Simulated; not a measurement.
# LaRu2Si2, a composed functional: a self-consistent calculation at fixed positions

Program: an electronic-structure code (development build), plane waves with its own PAW datasets. The cell is strained, with displaced atoms. It was generated, and needn't be a real material.

## Input

Lengths are in Å, energies in eV and positions fractional. Keys for the starting density, mixing and convergence are left out.

```yaml
crystal:
  lattice:
    - [0.04125, 4.174224, -0.045607]
    - [4.273645, 0.04125, -0.029805]
    - [2.19259, 2.161512, -5.00518]
  atoms:
    - { symbol: La, position: [0.995507, 0.993043, 0.004873] }
    - { symbol: Ru, position: [0.741706, 0.245342, 0.495416] }
    - { symbol: Ru, position: [0.243892, 0.760077, 0.501325] }
    - { symbol: Si, position: [0.35298, 0.391482, 0.254165] }
    - { symbol: Si, position: [0.627717, 0.635194, 0.746203] }
kpoints:
  mp_grid: { grid: [3, 3, 2], shift: [0, 0, 0] }
magnetization:
  spin_polarized: false
scf:
  occupations: { method: gaussian, width: 0.0186 }
hamiltonian:
  pseudopotentials: { kind: paw }
  xc:
    exchange: pbe
    correlation: pbe
    exx: [{ coeff: 0.328, omega: 1.116 }, { coeff: 0.102 }]
basis:
  ecutwfc: 420
```

## Result

The hybrid ran on the mesh above. Its free energy and density were then corrected to a 5×5×4 mesh, by adding the change that a PBE run showed between the two meshes.

- Free energy: -19294.1815 eV per cell, -3858.8363 eV per atom (its zero depends on the PAW datasets)
- Valence electrons: 51
- k-points at the start of the run: 10
- Spin: not polarised

Electrons near each atom are the smooth valence density's integral over a sphere (radii in Å: La 1.40, Ru 1.40, Si 1.40). The spheres may overlap, only waves up to 11 Å⁻¹ are summed, and the values aren't ionic charges.

| Atom | Electrons |
|---|---|
| La 1 | 8.21 |
| Ru 2 | 15.37 |
| Ru 3 | 15.37 |
| Si 4 | 3.82 |
| Si 5 | 3.79 |

Long-wave Fourier components of the smooth valence density, as its integral over the cell times exp(-iG·r), in electrons:

| h k l | d, Å | Re | Im |
|---|---|---|---|
| 0 0 1 | 4.966 | -19.3 | -0.50 |
| 0 1 1 | 3.945 | 1.73 | 0.32 |
| 0 1 0 | 3.906 | 4.17 | 0.47 |
| 1 0 1 | 3.877 | 3.56 | -0.15 |
| 1 0 0 | 3.818 | 3.14 | 0.01 |
| 1 1 1 | 3.015 | -13.2 | -0.65 |
| 1 -1 0 | 2.957 | -13.2 | -0.93 |
| 0 1 2 | 2.635 | 5.55 | -0.14 |
| 1 0 2 | 2.621 | 3.24 | -0.09 |
| 1 1 2 | 2.606 | 19.6 | 0.85 |
| 0 1 -1 | 2.600 | 3.45 | 0.15 |
| 1 0 -1 | 2.567 | 3.65 | 0.22 |
| 1 1 0 | 2.549 | 19.0 | 0.67 |
| 1 -1 1 | 2.547 | 19.1 | 1.05 |

This state isn't known to be the ground state.
